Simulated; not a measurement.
# IS2Rb, a composed functional: a self-consistent calculation at fixed positions

Program: an electronic-structure code (development build), plane waves with its own PAW datasets. The cell is a known structure type with other elements put in, at an estimated volume. It was generated, and needn't be a real material.

## Input

Lengths are in Å, energies in eV and positions fractional. Keys for the starting density, mixing and convergence are left out.

```yaml
crystal:
  lattice:
    - [2.129732, 3.688804, 0.0]
    - [-2.129732, 3.688804, 0.0]
    - [-2.129732, 1.229598, 7.876809]
  atoms:
    - { symbol: I, position: [0.5, 0.0, 0.5] }
    - { symbol: S, position: [0.2319, 0.5362, 0.6957] }
    - { symbol: S, position: [0.7681, 0.4638, 0.3043] }
    - { symbol: Rb, position: [0.0, 0.0, 0.0] }
kpoints:
  mp_grid: { grid: [5, 5, 3], shift: [0.0, 0.5, 0.5] }
magnetization:
  spin_polarized: false
scf:
  occupations: { method: fermi_dirac, width: 0.0305 }
  lower_state_search: "off"
hamiltonian:
  pseudopotentials: { kind: paw }
  xc: { exchange: rpw86, correlation: pbe }
basis:
  ecutwfc: 420
```

## Result

- Free energy: -12701.8824 eV per cell, -3175.4706 eV per atom (its zero depends on the PAW datasets)
- Energy extrapolated to zero smearing: -12701.8759 eV per cell
- Valence electrons: 38
- k-points at the start of the run: 24
- Spin: not polarised

Electrons near each atom are the smooth valence density's integral over a sphere (radii in Å: I 1.40, S 1.32, Rb 1.40). The spheres may overlap, only waves up to 11 Å⁻¹ are summed, and the values aren't ionic charges.

| Atom | Electrons |
|---|---|
| I 1 | 14.80 |
| S 2 | 5.11 |
| S 3 | 5.11 |
| Rb 4 | 7.45 |

Long-wave Fourier components of the smooth valence density, as its integral over the cell times exp(-iG·r), in electrons:

| h k l | d, Å | Re | Im |
|---|---|---|---|
| 0 0 1 | 7.877 | -11.3 | 0.00 |
| 0 0 2 | 3.938 | 11.6 | 0.00 |
| 1 0 0 | 3.645 | -5.61 | 0.00 |
| 0 1 1 | 3.645 | -5.61 | 0.00 |
| 1 1 0 | 3.645 | -5.61 | 0.00 |
| 1 0 -1 | 3.521 | 9.78 | 0.00 |
| 0 1 0 | 3.521 | 9.80 | 0.00 |
| 1 1 1 | 3.521 | 9.78 | 0.00 |
| 0 1 2 | 3.129 | 19.8 | 0.00 |
| 1 0 1 | 3.129 | 19.8 | 0.00 |
| 1 1 -1 | 3.129 | 19.8 | 0.00 |
| 1 0 -2 | 2.908 | -3.11 | 0.00 |
| 0 1 -1 | 2.908 | -3.14 | 0.00 |
| 1 1 2 | 2.908 | -3.11 | 0.00 |

This state isn't known to be the ground state.
